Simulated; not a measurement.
# O4CaGeLi2NaCd4P3, r2SCAN: a self-consistent calculation at fixed positions

Program: an electronic-structure code (development build), plane waves with its own PAW datasets. The cell is a stack of two films. It was generated, and needn't be a real material.

## Input

Lengths are in Å, energies in eV and positions fractional. Keys for the starting density, mixing and convergence are left out.

```yaml
crystal:
  lattice:
    - [4.401743, -0.002266, 0.184929]
    - [-2.087943, 3.898766, 0.016681]
    - [0.610065, 0.390994, 14.75275]
  atoms:
    - { symbol: O, position: [0.13873, 0.429115, 0.15789] }
    - { symbol: O, position: [0.741014, 0.841629, 0.251749] }
    - { symbol: O, position: [0.894903, 0.87915, 0.031168] }
    - { symbol: O, position: [0.555543, 0.221946, 0.063134] }
    - { symbol: Ca, position: [0.247334, 0.942547, 0.205975] }
    - { symbol: Ge, position: [0.934778, 0.259259, 0.045663] }
    - { symbol: Li, position: [0.898369, 0.299692, 0.285995] }
    - { symbol: Li, position: [0.585324, 0.600961, 0.126402] }
    - { symbol: Na, position: [0.527714, 0.099308, 0.923049] }
    - { symbol: Cd, position: [0.194215, 0.440205, 0.775102] }
    - { symbol: Cd, position: [0.189431, 0.423946, 0.43017] }
    - { symbol: Cd, position: [0.526041, 0.100817, 0.543766] }
    - { symbol: Cd, position: [0.855031, 0.75257, 0.666512] }
    - { symbol: P, position: [0.529519, 0.100333, 0.401719] }
    - { symbol: P, position: [0.86509, 0.778266, 0.80113] }
    - { symbol: P, position: [0.196128, 0.430007, 0.60324] }
kpoints:
  mp_grid: { grid: [5, 5, 2], shift: [0.0, 0.0, 0.5] }
magnetization:
  spin_polarized: false
scf:
  occupations: { method: fermi_dirac }
  lower_state_search: "off"
hamiltonian:
  pseudopotentials: { kind: paw }
  xc: r2scan
basis:
  ecutwfc: 500
```

## Result

- Free energy: -45646.6985 eV per cell, -2852.9187 eV per atom (its zero depends on the PAW datasets)
- Energy extrapolated to zero smearing: -45646.6289 eV per cell
- Valence electrons: 158
- k-points at the start of the run: 25
- Spin: not polarised

Electrons near each atom are the smooth valence density's integral over a sphere (radii in Å: O 0.95, Ca 1.40, Ge 1.40, Li 1.40, Na 1.40, Cd 1.40, P 1.39). The spheres may overlap, only waves up to 11 Å⁻¹ are summed, and the values aren't ionic charges.

| Atom | Electrons |
|---|---|
| O 1 | 5.73 |
| O 2 | 5.62 |
| O 3 | 5.81 |
| O 4 | 5.93 |
| Ca 5 | 8.71 |
| Ge 6 | 15.10 |
| Li 7 | 3.62 |
| Li 8 | 4.40 |
| Na 9 | 8.41 |
| Cd 10 | 18.89 |
| Cd 11 | 18.89 |
| Cd 12 | 19.17 |
| Cd 13 | 19.29 |
| P 14 | 5.01 |
| P 15 | 5.24 |
| P 16 | 4.72 |

Long-wave Fourier components of the smooth valence density, as its integral over the cell times exp(-iG·r), in electrons:

| h k l | d, Å | Re | Im |
|---|---|---|---|
| 0 0 1 | 14.698 | -10.0 | 9.54 |
| 0 0 2 | 7.349 | 6.75 | -20.9 |
| 0 0 3 | 4.899 | -3.14 | -20.5 |
| 0 1 0 | 3.893 | -3.07 | -19.2 |
| 1 0 0 | 3.865 | 10.2 | -6.73 |
| 1 0 1 | 3.832 | 6.70 | 13.7 |
| 0 1 1 | 3.814 | -4.03 | -13.1 |
| 1 -1 0 | 3.783 | -6.98 | 19.1 |
| 0 1 -1 | 3.715 | 15.0 | 3.54 |
| 1 -1 1 | 3.704 | 6.07 | 8.59 |
| 0 0 4 | 3.675 | 14.3 | -0.35 |
| 1 0 -1 | 3.651 | 13.6 | 7.98 |
| 1 -1 -1 | 3.625 | -4.17 | -6.83 |
| 1 0 2 | 3.569 | 0.96 | 1.55 |

This state isn't known to be the ground state.
